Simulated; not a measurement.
# Sc2Fe2O6, PBE: a self-consistent calculation at fixed positions

Program: an electronic-structure code (development build), plane waves with its own PAW datasets. The cell is strained, with displaced atoms. It was generated, and needn't be a real material.

## Input

Lengths are in Å, energies in eV and positions fractional. Keys for the starting density, mixing and convergence are left out.

```yaml
crystal:
  lattice:
    - [2.628724, 4.593756, 0.002495]
    - [-2.653833, 4.608252, -0.010531]
    - [0.020014, -3.07148, 4.732414]
  atoms:
    - { symbol: Sc, position: [0.227754, 0.226554, 0.646486] }
    - { symbol: Sc, position: [0.70305, 0.741658, 0.127421] }
    - { symbol: Fe, position: [0.944689, 0.019785, 0.94212], spin: 4.0 }
    - { symbol: Fe, position: [0.485639, 0.468282, 0.464408], spin: -4.0 }
    - { symbol: O, position: [0.132325, 0.38616, 0.344983] }
    - { symbol: O, position: [0.818198, 0.084915, 0.328479] }
    - { symbol: O, position: [0.386673, 0.80072, 0.352649] }
    - { symbol: O, position: [0.307168, 0.858961, 0.807462] }
    - { symbol: O, position: [0.860509, 0.595773, 0.810636] }
    - { symbol: O, position: [0.601947, 0.302606, 0.834957] }
kpoints:
  mp_grid: { grid: [4, 4, 4], shift: [0.0, 0.0, 0.0] }
magnetization:
  spin_polarized: true
scf:
  occupations: { method: fermi_dirac, width: 0.0284 }
hamiltonian:
  pseudopotentials: { kind: paw }
  xc: pbe
basis:
  ecutwfc: 420
```

## Result

- Free energy: -16643.8946 eV per cell, -1664.3895 eV per atom (its zero depends on the PAW datasets)
- Energy extrapolated to zero smearing: -16643.8946 eV per cell
- Valence electrons: 90
- k-points at the start of the run: 36
- Spin: collinear
- Total spin moment of the cell: about 0.0 μB

Electrons near each atom are the smooth valence density's integral over a sphere (radii in Å: Sc 1.40, Fe 1.40, O 0.95). The spheres may overlap, only waves up to 11 Å⁻¹ are summed, and the values aren't ionic charges. The spin moments are the program's own, from other spheres that don't overlap.

| Atom | Electrons | Spin moment, μB |
|---|---|---|
| Sc 1 | 10.19 | 0.01 |
| Sc 2 | 10.26 | -0.01 |
| Fe 3 | 15.74 | 3.26 |
| Fe 4 | 15.88 | -3.41 |
| O 5 | 5.71 | -0.08 |
| O 6 | 5.73 | -0.05 |
| O 7 | 5.65 | -0.19 |
| O 8 | 5.67 | 0.11 |
| O 9 | 5.69 | 0.05 |
| O 10 | 5.82 | 0.16 |

Long-wave Fourier components of the smooth valence density, as the integral over the cell of the density times exp(-iG·r), in electrons:

| h k l | d, Å | Re | Im |
|---|---|---|---|
| 0 0 1 | 4.730 | -2.01 | 3.62 |
| 1 1 -1 | 4.379 | -1.94 | -2.38 |
| 0 1 0 | 4.362 | 0.43 | -3.12 |
| 1 0 0 | 4.355 | -2.91 | 2.74 |
| 0 1 -1 | 3.864 | 12.7 | 6.91 |
| 1 1 0 | 3.857 | 13.0 | -2.48 |
| 1 0 -1 | 3.836 | 13.2 | 12.3 |
| 1 1 -2 | 2.812 | 21.9 | -17.8 |
| 1 0 1 | 2.807 | 20.8 | 19.5 |
| 0 1 1 | 2.800 | 23.8 | 12.2 |
| 1 2 -1 | 2.659 | 20.3 | -6.39 |
| 2 1 -1 | 2.646 | 19.4 | -1.38 |
| 1 -1 0 | 2.641 | 21.1 | 5.92 |
| 0 1 -2 | 2.420 | -3.71 | -3.86 |

This state isn't known to be the ground state.
